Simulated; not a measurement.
# HoBrO10Bi2Ti2La2, PBE: a self-consistent calculation at fixed positions

Program: an electronic-structure code (development build), plane waves with its own PAW datasets. The cell is a stack of two films. It was generated, and needn't be a real material.

## Input

Lengths are in Å, energies in eV and positions fractional. Keys for the starting density, mixing and convergence are left out.

```yaml
crystal:
  lattice:
    - [3.987639, 0.028793, -0.049161]
    - [0.028793, 4.039869, -0.07394]
    - [-0.213705, -0.32142, 16.920465]
  atoms:
    - { symbol: Ho, position: [0.313911, 0.505441, 0.213318] }
    - { symbol: Br, position: [0.252583, 0.459041, 0.456529] }
    - { symbol: O, position: [0.74257, 0.438364, 0.128116] }
    - { symbol: O, position: [0.24194, 0.946791, 0.12804] }
    - { symbol: O, position: [0.769858, 0.453845, 0.280069] }
    - { symbol: O, position: [0.275099, 0.947533, 0.297904] }
    - { symbol: Bi, position: [0.762957, 0.976497, 0.05582] }
    - { symbol: Bi, position: [0.774159, 0.975351, 0.356113] }
    - { symbol: O, position: [0.605803, 0.434705, 0.575755] }
    - { symbol: O, position: [0.574865, 0.535723, 0.825144] }
    - { symbol: O, position: [0.153945, 0.53261, 0.706173] }
    - { symbol: O, position: [0.116129, 0.474706, 0.931925] }
    - { symbol: O, position: [0.642189, 0.934562, 0.710473] }
    - { symbol: O, position: [0.636928, 0.90962, 0.93189] }
    - { symbol: Ti, position: [0.628258, 0.479888, 0.700629] }
    - { symbol: Ti, position: [0.574219, 0.415947, 0.938007] }
    - { symbol: La, position: [0.104276, 0.979776, 0.607178] }
    - { symbol: La, position: [0.139333, 0.002112, 0.831328] }
kpoints:
  mp_grid: { grid: [5, 5, 1], shift: [0.5, 0.0, 0.0] }
magnetization:
  spin_polarized: false
scf:
  occupations: { method: fermi_dirac }
  lower_state_search: "off"
hamiltonian:
  pseudopotentials: { kind: paw }
  xc: pbe
basis:
  ecutwfc: 420
```

## Result

- Free energy: -62081.3906 eV per cell, -3448.9661 eV per atom (its zero depends on the PAW datasets)
- Energy extrapolated to zero smearing: -62080.9523 eV per cell
- Valence electrons: 164
- k-points at the start of the run: 13
- Spin: not polarised

Electrons near each atom are the smooth valence density's integral over a sphere (radii in Å: Ho 1.40, Br 1.40, O 0.95, Bi 1.40, Ti 1.40, La 1.40). The spheres may overlap, only waves up to 11 Å⁻¹ are summed, and the values aren't ionic charges.

| Atom | Electrons |
|---|---|
| Ho 1 | 19.00 |
| Br 2 | 6.12 |
| O 3 | 5.60 |
| O 4 | 5.59 |
| O 5 | 5.65 |
| O 6 | 5.68 |
| Bi 7 | 12.86 |
| Bi 8 | 12.65 |
| O 9 | 5.54 |
| O 10 | 5.68 |
| O 11 | 5.73 |
| O 12 | 5.71 |
| O 13 | 5.73 |
| O 14 | 5.77 |
| Ti 15 | 11.82 |
| Ti 16 | 11.77 |
| La 17 | 8.14 |
| La 18 | 8.17 |

Long-wave Fourier components of the smooth valence density, as its integral over the cell times exp(-iG·r), in electrons:

| h k l | d, Å | Re | Im |
|---|---|---|---|
| 0 0 1 | 16.908 | 17.6 | -2.68 |
| 0 0 2 | 8.454 | -22.1 | -4.10 |
| 0 0 3 | 5.636 | 13.0 | 12.6 |
| 0 0 4 | 4.227 | -5.65 | 13.0 |
| 0 1 0 | 4.037 | -15.7 | 1.70 |
| 1 0 0 | 3.986 | -18.0 | 8.74 |
| 0 1 -1 | 3.960 | -1.66 | 4.22 |
| 1 0 -1 | 3.901 | 2.50 | 9.51 |
| 0 1 1 | 3.895 | -1.06 | -3.72 |
| 1 0 1 | 3.859 | -15.5 | 1.52 |
| 0 1 -2 | 3.697 | 15.6 | -13.3 |
| 1 0 -2 | 3.640 | 10.1 | 13.7 |
| 0 1 2 | 3.592 | 15.8 | 1.78 |
| 1 0 2 | 3.572 | 0.20 | 13.8 |

This state isn't known to be the ground state.
